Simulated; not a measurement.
# DyV2O8K3, PBE: a self-consistent calculation at fixed positions

Program: an electronic-structure code (development build), plane waves with its own PAW datasets. The cell is disordered. It was generated, and needn't be a real material.

## Input

Lengths are in Å, energies in eV and positions fractional. Keys for the starting density, mixing and convergence are left out.

```yaml
crystal:
  lattice:
    - [7.43759, -0.064291, -0.679109]
    - [0.387875, 5.636523, -0.747049]
    - [0.869686, -0.324598, 6.020793]
  atoms:
    - { symbol: Dy, position: [0.590688, 0.342606, 0.398141] }
    - { symbol: V, position: [0.853703, 0.984019, 0.629166] }
    - { symbol: V, position: [0.893437, 0.029002, 0.098558] }
    - { symbol: O, position: [0.558388, 0.84419, 0.595779] }
    - { symbol: O, position: [0.239368, 0.068643, 0.210225] }
    - { symbol: O, position: [0.124029, 0.73843, 0.969935] }
    - { symbol: O, position: [0.338499, 0.653764, 0.827431] }
    - { symbol: O, position: [0.131303, 0.054024, 0.473099] }
    - { symbol: O, position: [0.730658, 0.763319, 0.33223] }
    - { symbol: O, position: [0.353912, 0.693114, 0.541931] }
    - { symbol: O, position: [0.448469, 0.945759, 0.290962] }
    - { symbol: K, position: [0.084943, 0.513384, 0.315219] }
    - { symbol: K, position: [0.3236, 0.187511, 0.820092] }
    - { symbol: K, position: [0.689672, 0.562879, 0.922966] }
kpoints:
  mp_grid: { grid: [3, 3, 3], shift: [0.5, 0.0, 0.0] }
magnetization:
  spin_polarized: false
scf:
  occupations: { method: fermi_dirac }
  lower_state_search: "off"
hamiltonian:
  pseudopotentials: { kind: paw }
  xc: pbe
basis:
  ecutwfc: 420
```

## Result

- Free energy: -25557.1292 eV per cell, -1825.5092 eV per atom (its zero depends on the PAW datasets)
- Energy extrapolated to zero smearing: -25556.5044 eV per cell
- Valence electrons: 121
- k-points at the start of the run: 14
- Spin: not polarised

Electrons near each atom are the smooth valence density's integral over a sphere (radii in Å: Dy 1.40, V 1.40, O 0.95, K 1.40). The spheres may overlap, only waves up to 11 Å⁻¹ are summed, and the values aren't ionic charges.

| Atom | Electrons |
|---|---|
| Dy 1 | 17.79 |
| V 2 | 11.65 |
| V 3 | 11.63 |
| O 4 | 5.35 |
| O 5 | 5.33 |
| O 6 | 5.36 |
| O 7 | 5.32 |
| O 8 | 5.37 |
| O 9 | 5.42 |
| O 10 | 5.33 |
| O 11 | 5.30 |
| K 12 | 7.88 |
| K 13 | 7.88 |
| K 14 | 7.90 |

Long-wave Fourier components of the smooth valence density, as its integral over the cell times exp(-iG·r), in electrons:

| h k l | d, Å | Re | Im |
|---|---|---|---|
| 1 0 0 | 7.434 | -8.00 | 5.31 |
| 0 0 1 | 5.987 | -15.8 | -11.3 |
| 0 1 0 | 5.595 | 15.2 | 4.75 |
| 1 0 1 | 4.822 | 19.4 | -8.23 |
| 1 1 0 | 4.657 | 17.0 | 4.33 |
| 1 0 -1 | 4.519 | 10.6 | -3.53 |
| 0 1 -1 | 4.505 | 8.18 | 4.66 |
| 1 -1 0 | 4.305 | 13.4 | -2.07 |
| 1 1 -1 | 3.880 | -1.29 | -4.70 |
| 1 -1 1 | 3.826 | -9.95 | 2.94 |
| 0 1 1 | 3.769 | -9.86 | 4.48 |
| 2 0 0 | 3.717 | -5.46 | -2.33 |
| 1 1 1 | 3.501 | -3.98 | 1.94 |
| 2 0 1 | 3.256 | -25.9 | 2.68 |

This state isn't known to be the ground state.
